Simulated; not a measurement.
# Re3Tb, PBE: a self-consistent calculation at fixed positions

Program: an electronic-structure code (development build), plane waves with its own PAW datasets. The cell is a known structure type with other elements put in, then strained and with its atoms displaced. It was generated, and needn't be a real material.

## Input

Lengths are in Å, energies in eV and positions fractional. Keys for the starting density, mixing and convergence are left out.

```yaml
crystal:
  lattice:
    - [4.005687, -0.004509, 0.011723]
    - [-0.004509, 4.005261, 0.003488]
    - [0.011723, 0.003488, 3.999367]
  atoms:
    - { symbol: Re, position: [0.024725, 0.466361, 0.480762] }
    - { symbol: Re, position: [0.5176, 0.018774, 0.497557] }
    - { symbol: Re, position: [0.520389, 0.548859, 0.043847] }
    - { symbol: Tb, position: [0.995475, 0.99091, 0.961885] }
kpoints:
  mp_grid: { grid: [5, 5, 5], shift: [0.0, 0.5, 0.0] }
magnetization:
  spin_polarized: false
scf:
  occupations: { method: fermi_dirac }
  lower_state_search: "off"
hamiltonian:
  pseudopotentials: { kind: paw }
  xc: pbe
basis:
  ecutwfc: 420
```

## Result

- Free energy: -42540.5246 eV per cell, -10635.1311 eV per atom (its zero depends on the PAW datasets)
- Energy extrapolated to zero smearing: -42540.2477 eV per cell
- Valence electrons: 64
- k-points at the start of the run: 63
- Spin: not polarised

Electrons near each atom are the smooth valence density's integral over a sphere (radii in Å: Re 1.40, Tb 1.40). The spheres may overlap, only waves up to 11 Å⁻¹ are summed, and the values aren't ionic charges.

| Atom | Electrons |
|---|---|
| Re 1 | 13.87 |
| Re 2 | 13.89 |
| Re 3 | 13.89 |
| Tb 4 | 17.65 |

Long-wave Fourier components of the smooth valence density, as its integral over the cell times exp(-iG·r), in electrons:

| h k l | d, Å | Re | Im |
|---|---|---|---|
| 1 0 0 | 4.006 | 3.61 | 1.29 |
| 0 1 0 | 4.005 | 4.24 | 0.54 |
| 0 0 1 | 3.999 | 2.85 | -0.99 |
| 1 0 1 | 2.838 | 3.61 | 5.58 |
| 1 -1 0 | 2.836 | 3.79 | 3.82 |
| 0 1 1 | 2.833 | 3.81 | 10.9 |
| 1 1 0 | 2.829 | 2.84 | -1.01 |
| 0 1 -1 | 2.828 | 3.26 | -0.05 |
| 1 0 -1 | 2.822 | 3.47 | -2.35 |
| 1 -1 1 | 2.316 | 26.2 | 0.05 |
| 1 1 1 | 2.316 | 24.4 | -1.10 |
| 1 -1 -1 | 2.310 | 24.9 | -2.62 |
| 1 1 -1 | 2.304 | 26.0 | -4.08 |
| 2 0 0 | 2.003 | 20.6 | -3.09 |

This state isn't known to be the ground state.
